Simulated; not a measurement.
# Lu2Be, HSE06: a self-consistent calculation at fixed positions

Program: an electronic-structure code (development build), plane waves with its own PAW datasets. The cell is a known structure type with other elements put in, at an estimated volume. It was generated, and needn't be a real material.

## Input

Lengths are in Å, energies in eV and positions fractional. Keys for the starting density, mixing and convergence are left out.

```yaml
crystal:
  lattice:
    - [0.0, 2.922912, 0.0]
    - [2.922912, 0.0, 0.0]
    - [1.461456, 1.461456, -6.845634]
  atoms:
    - { symbol: Lu, position: [0.324, 0.324, 0.352] }
    - { symbol: Lu, position: [0.676, 0.676, 0.648] }
    - { symbol: Be, position: [0.0, 0.0, 0.0] }
kpoints:
  mp_grid: { grid: [4, 4, 2], shift: [0, 0, 0] }
magnetization:
  spin_polarized: false
scf:
  occupations: { method: fermi_dirac }
hamiltonian:
  pseudopotentials: { kind: paw }
  xc: hse06
basis:
  ecutwfc: 420
```

## Result

The hybrid ran on the mesh above. Its free energy and density were then corrected to a 6×6×3 mesh, by adding the change that a PBE run showed between the two meshes.

- Free energy: -29554.2110 eV per cell, -9851.4037 eV per atom (its zero depends on the PAW datasets)
- Valence electrons: 52
- k-points at the start of the run: 14
- Spin: not polarised

Electrons near each atom are the smooth valence density's integral over a sphere (radii in Å: Lu 1.40, Be 1.31). The spheres may overlap, only waves up to 11 Å⁻¹ are summed, and the values aren't ionic charges.

| Atom | Electrons |
|---|---|
| Lu 1 | 23.34 |
| Lu 2 | 23.34 |
| Be 3 | 1.37 |

Long-wave Fourier components of the smooth valence density, as its integral over the cell times exp(-iG·r), in electrons:

| h k l | d, Å | Re | Im |
|---|---|---|---|
| 0 0 1 | 6.846 | -25.9 | 0.00 |
| 0 0 2 | 3.423 | -9.70 | 0.00 |
| 0 1 0 | 2.858 | -14.5 | 0.00 |
| 0 1 1 | 2.858 | -14.5 | 0.00 |
| 1 0 0 | 2.858 | -14.5 | 0.00 |
| 1 0 1 | 2.858 | -14.5 | 0.00 |
| 0 1 2 | 2.461 | 29.8 | 0.00 |
| 0 1 -1 | 2.461 | 29.8 | 0.00 |
| 1 0 2 | 2.461 | 29.8 | 0.00 |
| 1 0 -1 | 2.461 | 29.8 | 0.00 |
| 0 0 3 | 2.282 | 26.7 | 0.00 |
| 1 1 1 | 2.067 | 26.0 | 0.00 |
| 1 -1 0 | 2.067 | 26.0 | 0.00 |
| 0 1 3 | 1.998 | -18.3 | 0.00 |

This state isn't known to be the ground state.
